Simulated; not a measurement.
# CaSe, r2SCAN: a self-consistent calculation at fixed positions

Program: an electronic-structure code (development build), plane waves with its own PAW datasets. The cell matches entry 1010880 of the Crystallography Open Database, at 1.026 times its volume per atom.

## Input

Lengths are in Å, energies in eV and positions fractional. Keys for the starting density, mixing and convergence are left out.

```yaml
crystal:
  lattice:
    - [0.0, 2.98154173, 2.98154173]
    - [2.98154173, 0.0, 2.98154173]
    - [2.98154173, 2.98154173, 0.0]
  atoms:
    - { symbol: Ca, position: [0.0, 0.0, 0.0] }
    - { symbol: Se, position: [0.5, 0.5, 0.5] }
kpoints:
  mp_grid: { grid: [5, 5, 5], shift: [0.0, 0.0, 0.0] }
magnetization:
  spin_polarized: false
scf:
  occupations: { method: fermi_dirac }
  lower_state_search: "off"
hamiltonian:
  pseudopotentials: { kind: paw }
  xc: r2scan
basis:
  ecutwfc: 500
```

## Result

- Free energy: -7304.4448 eV per cell, -3652.2224 eV per atom (its zero depends on the PAW datasets)
- Energy extrapolated to zero smearing: -7304.4448 eV per cell
- Valence electrons: 26
- k-points at the start of the run: 10
- Spin: not polarised

Electrons near each atom are the smooth valence density's integral over a sphere (radii in Å: Ca 1.40, Se 1.40). The spheres may overlap, only waves up to 11 Å⁻¹ are summed, and the values aren't ionic charges.

| Atom | Electrons |
|---|---|
| Ca 1 | 8.38 |
| Se 2 | 15.21 |

Long-wave Fourier components of the smooth valence density, as its integral over the cell times exp(-iG·r), in electrons:

| h k l | d, Å | Re | Im |
|---|---|---|---|
| 0 1 0 | 3.443 | -5.74 | 0.00 |
| 1 0 0 | 3.443 | -5.74 | 0.00 |
| 0 0 1 | 3.443 | -5.74 | 0.00 |
| 1 1 1 | 3.443 | -5.74 | 0.00 |
| 0 1 1 | 2.982 | 16.5 | 0.00 |
| 1 0 1 | 2.982 | 16.5 | 0.00 |
| 1 1 0 | 2.982 | 16.5 | 0.00 |
| 1 -1 0 | 2.108 | 12.0 | 0.00 |
| 0 1 -1 | 2.108 | 12.0 | 0.00 |
| 1 0 -1 | 2.108 | 12.0 | 0.00 |
| 1 2 1 | 2.108 | 12.0 | 0.00 |
| 2 1 1 | 2.108 | 12.0 | 0.00 |
| 1 1 2 | 2.108 | 12.0 | 0.00 |
| 0 1 2 | 1.798 | -3.86 | 0.00 |

This state isn't known to be the ground state.
